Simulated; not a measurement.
# Hg2As4O12Pt, a composed functional: a self-consistent calculation at fixed positions

Program: an electronic-structure code (development build), plane waves with its own PAW datasets. The cell is a crystal's, with a point defect. It was generated, and needn't be a real material.

## Input

Lengths are in Å, energies in eV and positions fractional. Keys for the starting density, mixing and convergence are left out.

```yaml
crystal:
  lattice:
    - [7.45534, 4.30495, -0.065334]
    - [-2.538899, 4.39811, -0.016717]
    - [-0.024986, -0.034266, 5.18981]
  atoms:
    - { symbol: Hg, position: [0.002522, 0.98698, 0.008087] }
    - { symbol: Hg, position: [0.464434, 0.478844, 0.0073] }
    - { symbol: As, position: [0.174423, 0.513283, 0.537284] }
    - { symbol: As, position: [0.680154, 0.002821, 0.514523] }
    - { symbol: As, position: [0.336578, 0.010746, 0.485501] }
    - { symbol: As, position: [0.842704, 0.535862, 0.496342] }
    - { symbol: O, position: [0.21827, 0.779663, 0.343603] }
    - { symbol: O, position: [0.699514, 0.312124, 0.291416] }
    - { symbol: O, position: [0.010604, 0.367991, 0.306229] }
    - { symbol: O, position: [0.505135, 0.875851, 0.297623] }
    - { symbol: O, position: [0.310471, 0.280208, 0.284872] }
    - { symbol: O, position: [0.81802, 0.856621, 0.262667] }
    - { symbol: O, position: [0.976337, 0.612807, 0.703578] }
    - { symbol: O, position: [0.51399, 0.104169, 0.716369] }
    - { symbol: O, position: [0.327059, 0.670801, 0.705028] }
    - { symbol: O, position: [0.803017, 0.207183, 0.697421] }
    - { symbol: O, position: [0.193924, 0.222481, 0.695132] }
    - { symbol: O, position: [0.682856, 0.688577, 0.706066] }
    - { symbol: Pt, position: [0.951469, 0.00502, 0.477911] }
kpoints:
  mp_grid: { grid: [2, 4, 4], shift: [0.5, 0.5, 0.0] }
magnetization:
  spin_polarized: false
scf:
  occupations: { method: fermi_dirac }
  lower_state_search: "off"
hamiltonian:
  pseudopotentials: { kind: paw }
  xc: { exchange: { b88: 0.38, rpbe: 0.62 }, correlation: pbe }
basis:
  ecutwfc: 420
```

## Result

- Free energy: -66480.7174 eV per cell, -3498.9851 eV per atom (its zero depends on the PAW datasets)
- Energy extrapolated to zero smearing: -66480.6623 eV per cell
- Valence electrons: 190
- k-points at the start of the run: 16
- Spin: not polarised

Electrons near each atom are the smooth valence density's integral over a sphere (radii in Å: Hg 1.40, As 1.40, O 0.95, Pt 1.40). The spheres may overlap, only waves up to 11 Å⁻¹ are summed, and the values aren't ionic charges.

| Atom | Electrons |
|---|---|
| Hg 1 | 18.69 |
| Hg 2 | 18.39 |
| As 3 | 16.21 |
| As 4 | 15.95 |
| As 5 | 15.87 |
| As 6 | 15.95 |
| O 7 | 5.94 |
| O 8 | 5.63 |
| O 9 | 5.71 |
| O 10 | 5.67 |
| O 11 | 5.77 |
| O 12 | 5.92 |
| O 13 | 5.93 |
| O 14 | 5.68 |
| O 15 | 5.77 |
| O 16 | 5.86 |
| O 17 | 5.81 |
| O 18 | 5.66 |
| Pt 19 | 18.10 |

Long-wave Fourier components of the smooth valence density, as its integral over the cell times exp(-iG·r), in electrons:

| h k l | d, Å | Re | Im |
|---|---|---|---|
| 1 0 0 | 8.608 | 15.6 | 1.68 |
| 0 0 1 | 5.189 | -49.9 | -0.71 |
| 0 1 0 | 5.078 | 14.7 | -0.07 |
| 1 0 -1 | 4.474 | -14.0 | -4.70 |
| 1 0 1 | 4.415 | -13.7 | -7.55 |
| 1 1 0 | 4.374 | 9.16 | 13.7 |
| 1 -1 0 | 4.374 | 13.1 | 7.95 |
| 2 0 0 | 4.304 | 6.39 | 18.9 |
| 0 1 -1 | 3.642 | -10.6 | 4.22 |
| 0 1 1 | 3.618 | -13.3 | -10.0 |
| 1 1 -1 | 3.367 | 40.3 | 5.55 |
| 1 -1 -1 | 3.348 | 41.3 | 0.17 |
| 1 -1 1 | 3.341 | 36.6 | -8.22 |
| 2 0 -1 | 3.338 | 34.9 | -0.18 |

This state isn't known to be the ground state.
